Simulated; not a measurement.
# Ni4Pr2, PBE: a self-consistent calculation at fixed positions

Program: an electronic-structure code (development build), plane waves with its own PAW datasets. The cell matches entry 1538822 of the Crystallography Open Database, at 1.005 times its volume per atom.

## Input

Lengths are in Å, energies in eV and positions fractional. Keys for the starting density, mixing and convergence are left out.

```yaml
crystal:
  lattice:
    - [0.0, 3.64848778, 3.64848778]
    - [3.64848778, 0.0, 3.64848778]
    - [3.64848778, 3.64848778, 0.0]
  atoms:
    - { symbol: Ni, position: [0.625, 0.625, 0.625], spin: 2.0 }
    - { symbol: Ni, position: [0.125, 0.625, 0.625], spin: 2.0 }
    - { symbol: Ni, position: [0.625, 0.625, 0.125], spin: 2.0 }
    - { symbol: Ni, position: [0.625, 0.125, 0.625], spin: 2.0 }
    - { symbol: Pr, position: [0.0, 0.0, 0.0], spin: 2.0 }
    - { symbol: Pr, position: [0.25, 0.25, 0.25], spin: 2.0 }
kpoints:
  mp_grid: { grid: [4, 4, 4], shift: [0.0, 0.0, 0.0] }
magnetization:
  spin_polarized: true
scf:
  occupations: { method: gaussian, width: 0.1689 }
hamiltonian:
  pseudopotentials: { kind: paw }
  xc: pbe
basis:
  ecutwfc: 420
```

## Result

- Free energy: -37230.2089 eV per cell, -6205.0348 eV per atom (its zero depends on the PAW datasets)
- Energy extrapolated to zero smearing: -37230.1183 eV per cell
- Valence electrons: 98
- k-points at the start of the run: 36 (the crystal's symmetry wasn't imposed)
- Spin: collinear
- Total spin moment of the cell: about 4.3 μB

Electrons near each atom are the smooth valence density's integral over a sphere (radii in Å: Ni 1.38, Pr 1.40). The spheres may overlap, only waves up to 11 Å⁻¹ are summed, and the values aren't ionic charges. The spin moments are the program's own, from other spheres that don't overlap.

| Atom | Electrons | Spin moment, μB |
|---|---|---|
| Ni 1 | 17.71 | -0.10 |
| Ni 2 | 17.71 | -0.10 |
| Ni 3 | 17.71 | -0.10 |
| Ni 4 | 17.71 | -0.10 |
| Pr 5 | 10.66 | 2.07 |
| Pr 6 | 10.67 | 2.07 |

Long-wave Fourier components of the smooth valence density, as its integral over the cell times exp(-iG·r), in electrons:

| h k l | d, Å | Re | Im |
|---|---|---|---|
| 0 0 1 | 4.213 | -13.7 | 13.7 |
| 0 1 0 | 4.213 | -13.7 | 13.7 |
| 1 0 0 | 4.213 | -13.7 | 13.7 |
| 1 1 1 | 4.213 | -13.7 | -13.7 |
| 0 1 -1 | 2.580 | 8.74 | 0.00 |
| 1 0 -1 | 2.580 | 8.74 | 0.00 |
| 1 1 2 | 2.580 | 8.74 | 0.00 |
| 1 -1 0 | 2.580 | 8.74 | 0.00 |
| 1 2 1 | 2.580 | 8.74 | 0.00 |
| 2 1 1 | 2.580 | 8.74 | 0.00 |
| 0 1 2 | 2.200 | 19.1 | 19.1 |
| 0 2 1 | 2.200 | 19.1 | 19.1 |
| 1 0 2 | 2.200 | 19.1 | 19.1 |
| 1 1 -1 | 2.200 | 19.1 | -19.1 |

This state isn't known to be the ground state. An open f shell has many self-consistent states, and a run often ends in a higher one.
